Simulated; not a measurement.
# O6Al2La2, r2SCAN: a self-consistent calculation at fixed positions

Program: an electronic-structure code (development build), plane waves with its own PAW datasets. The cell is strained, with displaced atoms. It was generated, and needn't be a real material.

## Input

Lengths are in Å, energies in eV and positions fractional. Keys for the starting density, mixing and convergence are left out.

```yaml
crystal:
  lattice:
    - [7.851806, 0.078973, -0.009163]
    - [0.039487, 3.921779, 0.015483]
    - [-0.004581, 0.015483, 3.942421]
  atoms:
    - { symbol: O, position: [0.249603, 0.997707, 0.009913] }
    - { symbol: O, position: [0.755964, 0.005477, 0.999361] }
    - { symbol: O, position: [0.9847, 0.516319, 0.970203] }
    - { symbol: O, position: [0.500987, 0.512586, 0.032146] }
    - { symbol: O, position: [0.008137, 0.998169, 0.524612] }
    - { symbol: O, position: [0.518819, 0.998287, 0.498201] }
    - { symbol: Al, position: [0.988665, 0.972445, 0.03522] }
    - { symbol: Al, position: [0.503926, 0.946155, 0.025177] }
    - { symbol: La, position: [0.265603, 0.515502, 0.522315] }
    - { symbol: La, position: [0.729949, 0.493421, 0.52784] }
kpoints:
  mp_grid: { grid: [3, 5, 5], shift: [0.5, 0.5, 0.0] }
magnetization:
  spin_polarized: false
scf:
  occupations: { method: fermi_dirac }
  lower_state_search: "off"
hamiltonian:
  pseudopotentials: { kind: paw }
  xc: r2scan
basis:
  ecutwfc: 500
```

## Result

- Free energy: -17040.0813 eV per cell, -1704.0081 eV per atom (its zero depends on the PAW datasets)
- Energy extrapolated to zero smearing: -17040.0813 eV per cell
- Valence electrons: 64
- k-points at the start of the run: 38
- Spin: not polarised

Electrons near each atom are the smooth valence density's integral over a sphere (radii in Å: O 0.95, Al 1.40, La 1.40). The spheres may overlap, only waves up to 11 Å⁻¹ are summed, and the values aren't ionic charges.

| Atom | Electrons |
|---|---|
| O 1 | 5.72 |
| O 2 | 5.80 |
| O 3 | 5.76 |
| O 4 | 5.85 |
| O 5 | 5.73 |
| O 6 | 5.80 |
| Al 7 | 3.48 |
| Al 8 | 3.67 |
| La 9 | 8.03 |
| La 10 | 8.08 |

Long-wave Fourier components of the smooth valence density, as the integral over the cell of the density times exp(-iG·r), in electrons:

| h k l | d, Å | Re | Im |
|---|---|---|---|
| 1 0 0 | 7.851 | -1.68 | 1.20 |
| 0 0 1 | 3.942 | 0.87 | 1.80 |
| 2 0 0 | 3.925 | 0.96 | -0.67 |
| 0 1 0 | 3.921 | 0.91 | 1.85 |
| 1 1 0 | 3.537 | 2.30 | -0.19 |
| 1 0 -1 | 3.526 | 1.84 | -2.27 |
| 1 0 1 | 3.520 | 0.78 | 2.84 |
| 1 -1 0 | 3.480 | 0.53 | -0.08 |
| 2 1 0 | 2.803 | -1.56 | -0.69 |
| 0 1 1 | 2.791 | -1.09 | -0.18 |
| 2 0 -1 | 2.785 | -1.42 | 3.21 |
| 2 0 1 | 2.778 | -1.54 | 2.35 |
| 0 1 -1 | 2.769 | -1.15 | 1.41 |
| 2 -1 0 | 2.747 | -1.41 | -2.67 |

This state isn't known to be the ground state.
